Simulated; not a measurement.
# Cs2Cu4Cl6, a composed functional: a self-consistent calculation at fixed positions

Program: an electronic-structure code (development build), plane waves with its own PAW datasets. The cell is a slab in vacuum. It was generated, and needn't be a real material.

## Input

Lengths are in Å, energies in eV and positions fractional. Keys for the starting density, mixing and convergence are left out.

```yaml
crystal:
  lattice:
    - [5.543086, 0.0, 0.0]
    - [-0.465999, 7.668097, 0.0]
    - [0.0, 0.0, 23.09529183]
  atoms:
    - { symbol: Cs, position: [0.722109, 0.498807, 0.60550641], spin: 0.0 }
    - { symbol: Cs, position: [0.24657, 0.279287, 0.39782902], spin: 0.0 }
    - { symbol: Cu, position: [0.984292, 0.765382, 0.44921407], spin: 1.0 }
    - { symbol: Cu, position: [0.494461, 0.983119, 0.54546], spin: 1.0 }
    - { symbol: Cu, position: [0.036578, 0.011318, 0.55789178], spin: 1.0 }
    - { symbol: Cu, position: [0.510461, 0.744228, 0.43898267], spin: 1.0 }
    - { symbol: Cl, position: [0.74103, 0.98748, 0.46120796], spin: 0.0 }
    - { symbol: Cl, position: [0.243921, 0.760479, 0.53429398], spin: 0.0 }
    - { symbol: Cl, position: [0.735578, 0.515595, 0.44849368], spin: 0.0 }
    - { symbol: Cl, position: [0.200403, 0.228842, 0.54976199], spin: 0.0 }
    - { symbol: Cl, position: [0.252615, 0.812285, 0.36804038], spin: 0.0 }
    - { symbol: Cl, position: [0.717558, 0.955154, 0.63195962], spin: 0.0 }
kpoints:
  mp_grid: { grid: [3, 3, 1], shift: [0.5, 0.5, 0.0] }
magnetization:
  spin_polarized: true
scf:
  occupations: { method: cold, width: 0.0328 }
hamiltonian:
  pseudopotentials: { kind: paw }
  xc: { exchange: pbe, correlation: vwn5 }
efield:
  axis: 3
  dipole_correction: true
  amplitude: 0.204
basis:
  ecutwfc: 420
```

## Result

- Free energy: -44696.9666 eV per cell, -3724.7472 eV per atom (its zero depends on the PAW datasets)
- Energy extrapolated to zero smearing: -44696.9666 eV per cell
- Valence electrons: 136
- k-points at the start of the run: 5
- Spin: collinear, with every site's spin moment under 0.01 μB

Electrons near each atom are the smooth valence density's integral over a sphere (radii in Å: Cs 1.40, Cu 1.40, Cl 1.28). The spheres may overlap, only waves up to 11 Å⁻¹ are summed, and the values aren't ionic charges.

| Atom | Electrons |
|---|---|
| Cs 1 | 6.68 |
| Cs 2 | 6.68 |
| Cu 3 | 18.61 |
| Cu 4 | 18.66 |
| Cu 5 | 19.12 |
| Cu 6 | 18.71 |
| Cl 7 | 6.37 |
| Cl 8 | 6.39 |
| Cl 9 | 6.33 |
| Cl 10 | 6.64 |
| Cl 11 | 6.27 |
| Cl 12 | 6.24 |

Long-wave Fourier components of the smooth valence density, as its integral over the cell times exp(-iG·r), in electrons:

| h k l | d, Å | Re | Im |
|---|---|---|---|
| 0 0 1 | 23.095 | -121 | -1.13 |
| 0 0 2 | 11.548 | 83.8 | 1.98 |
| 0 0 3 | 7.698 | -39.5 | -2.30 |
| 0 1 0 | 7.668 | 38.5 | 38.4 |
| 0 1 1 | 7.277 | -23.3 | -23.9 |
| 0 1 -1 | 7.277 | -47.5 | -46.2 |
| 0 1 2 | 6.388 | 5.59 | 5.88 |
| 0 1 -2 | 6.388 | 49.5 | 46.8 |
| 0 0 4 | 5.774 | 2.87 | 1.84 |
| 1 0 0 | 5.533 | -1.58 | -1.69 |
| 0 1 3 | 5.433 | 9.94 | 10.9 |
| 0 1 -3 | 5.433 | -46.3 | -42.6 |
| 1 0 1 | 5.381 | -6.08 | 3.13 |
| 1 0 -1 | 5.381 | 8.12 | 0.16 |

This state isn't known to be the ground state.
